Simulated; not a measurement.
# CHf, PBE: a self-consistent calculation at fixed positions

Program: an electronic-structure code (development build), plane waves with its own PAW datasets. The cell matches entry 9008641 of the Crystallography Open Database, at 1.164 times its volume per atom.

## Input

Lengths are in Å, energies in eV and positions fractional. Keys for the starting density, mixing and convergence are left out.

```yaml
crystal:
  lattice:
    - [0.0, 2.344479, 2.344479]
    - [2.344479, 0.0, 2.344479]
    - [2.344479, 2.344479, 0.0]
  atoms:
    - { symbol: C, position: [0.0, 0.0, 0.0] }
    - { symbol: Hf, position: [0.5, 0.5, 0.5] }
kpoints:
  mp_grid: { grid: [7, 7, 7], shift: [0.0, 0.0, 0.0] }
magnetization:
  spin_polarized: false
scf:
  occupations: { method: fermi_dirac }
  lower_state_search: "off"
hamiltonian:
  pseudopotentials: { kind: paw }
  xc: pbe
basis:
  ecutwfc: 420
```

## Result

- Free energy: -15974.1305 eV per cell, -7987.0652 eV per atom (its zero depends on the PAW datasets)
- Energy extrapolated to zero smearing: -15974.1249 eV per cell
- Valence electrons: 30
- k-points at the start of the run: 20
- Spin: not polarised

Electrons near each atom are the smooth valence density's integral over a sphere (radii in Å: C 1.06, Hf 1.40). The spheres may overlap, only waves up to 11 Å⁻¹ are summed, and the values aren't ionic charges.

| Atom | Electrons |
|---|---|
| C 1 | 3.86 |
| Hf 2 | 24.19 |

Long-wave Fourier components of the smooth valence density, as its integral over the cell times exp(-iG·r), in electrons:

| h k l | d, Å | Re | Im |
|---|---|---|---|
| 0 0 1 | 2.707 | -14.0 | 0.00 |
| 0 1 0 | 2.707 | -14.0 | 0.00 |
| 1 0 0 | 2.707 | -14.0 | 0.00 |
| 1 1 1 | 2.707 | -14.0 | 0.00 |
| 0 1 1 | 2.345 | 16.1 | 0.00 |
| 1 0 1 | 2.345 | 16.1 | 0.00 |
| 1 1 0 | 2.345 | 16.1 | 0.00 |
| 1 2 1 | 1.658 | 10.0 | 0.00 |
| 2 1 1 | 1.658 | 10.0 | 0.00 |
| 0 1 -1 | 1.658 | 10.0 | 0.00 |
| 1 0 -1 | 1.658 | 10.0 | 0.00 |
| 1 1 2 | 1.658 | 10.0 | 0.00 |
| 1 -1 0 | 1.658 | 10.0 | 0.00 |
| 0 1 2 | 1.414 | -6.64 | 0.00 |

This state isn't known to be the ground state.
